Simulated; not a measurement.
# PtDy2Cl6, PBE +U: a self-consistent calculation at fixed positions

Program: an electronic-structure code (development build), plane waves with its own PAW datasets. The cell is a known structure type with other elements put in, at an estimated volume. It was generated, and needn't be a real material.

## Input

Lengths are in Å, energies in eV and positions fractional. Keys for the starting density, mixing and convergence are left out.

```yaml
crystal:
  lattice:
    - [0.0, 4.79206153, 4.79206153]
    - [4.79206153, 0.0, 4.79206153]
    - [4.79206153, 4.79206153, 0.0]
  symmetry: { detect: false, time_reversal: true }
  atoms:
    - { symbol: Pt, position: [0.0, 0.0, 0.0] }
    - { symbol: Dy, position: [0.25, 0.25, 0.25], spin: 5.0 }
    - { symbol: Dy, position: [0.75, 0.75, 0.75], spin: 5.0 }
    - { symbol: Cl, position: [0.77, 0.23, 0.23] }
    - { symbol: Cl, position: [0.23, 0.77, 0.23] }
    - { symbol: Cl, position: [0.23, 0.77, 0.77] }
    - { symbol: Cl, position: [0.77, 0.23, 0.77] }
    - { symbol: Cl, position: [0.23, 0.23, 0.77] }
    - { symbol: Cl, position: [0.77, 0.77, 0.23] }
kpoints:
  mp_grid: { grid: [3, 3, 3], shift: [0.0, 0.0, 0.0] }
magnetization:
  spin_polarized: true
scf:
  occupations: { method: cold, width: 0.0413 }
  lower_state_search: standard
hamiltonian:
  pseudopotentials: { kind: paw }
  xc: pbe
  hubbard:
    projectors: all-electron-ortho-atomic
    sites:
      - { species: Dy, l: f, u_eff: 6.84 }
      - { species: Cl, l: p, u_eff: 0.0 }
    v: [{ species: [Dy, Cl], l: [f, p], v: 1.37, r_cut: 4.073 }]
basis:
  ecutwfc: 420
```

## Result

- Free energy: -40217.6900 eV per cell, -4468.6322 eV per atom (its zero depends on the PAW datasets)
- Energy extrapolated to zero smearing: -40217.6875 eV per cell
- Valence electrons: 100
- k-points at the start of the run: 14
- Spin: collinear
- Total spin moment of the cell: about 7.6 μB

Electrons near each atom are the smooth valence density's integral over a sphere (radii in Å: Pt 1.40, Dy 1.40, Cl 1.28). The spheres may overlap, only waves up to 11 Å⁻¹ are summed, and the values aren't ionic charges. The spin moments are the program's own, from other spheres that don't overlap.

| Atom | Electrons | Spin moment, μB |
|---|---|---|
| Pt 1 | 17.99 | -0.21 |
| Dy 2 | 17.75 | 4.03 |
| Dy 3 | 17.75 | 4.03 |
| Cl 4 | 6.39 | -0.03 |
| Cl 5 | 6.39 | -0.03 |
| Cl 6 | 6.39 | -0.03 |
| Cl 7 | 6.39 | -0.03 |
| Cl 8 | 6.39 | -0.03 |
| Cl 9 | 6.39 | -0.03 |

Long-wave Fourier components of the smooth valence density, as its integral over the cell times exp(-iG·r), in electrons:

| h k l | d, Å | Re | Im |
|---|---|---|---|
| 0 0 1 | 5.533 | 19.4 | 0.00 |
| 0 1 0 | 5.533 | 19.4 | 0.00 |
| 1 0 0 | 5.533 | 19.4 | 0.00 |
| 1 1 1 | 5.533 | 19.4 | 0.00 |
| 0 1 1 | 4.792 | -6.42 | 0.00 |
| 1 0 1 | 4.792 | -6.42 | 0.00 |
| 1 1 0 | 4.792 | -6.42 | 0.00 |
| 1 2 1 | 3.389 | 31.8 | 0.00 |
| 2 1 1 | 3.389 | 31.8 | 0.00 |
| 0 1 -1 | 3.389 | 31.8 | 0.00 |
| 1 0 -1 | 3.389 | 31.8 | 0.00 |
| 1 1 2 | 3.389 | 31.8 | 0.00 |
| 1 -1 0 | 3.389 | 31.8 | 0.00 |
| 0 1 2 | 2.890 | 9.67 | 0.00 |

This state isn't known to be the ground state. An open f shell has many self-consistent states, and a run often ends in a higher one.
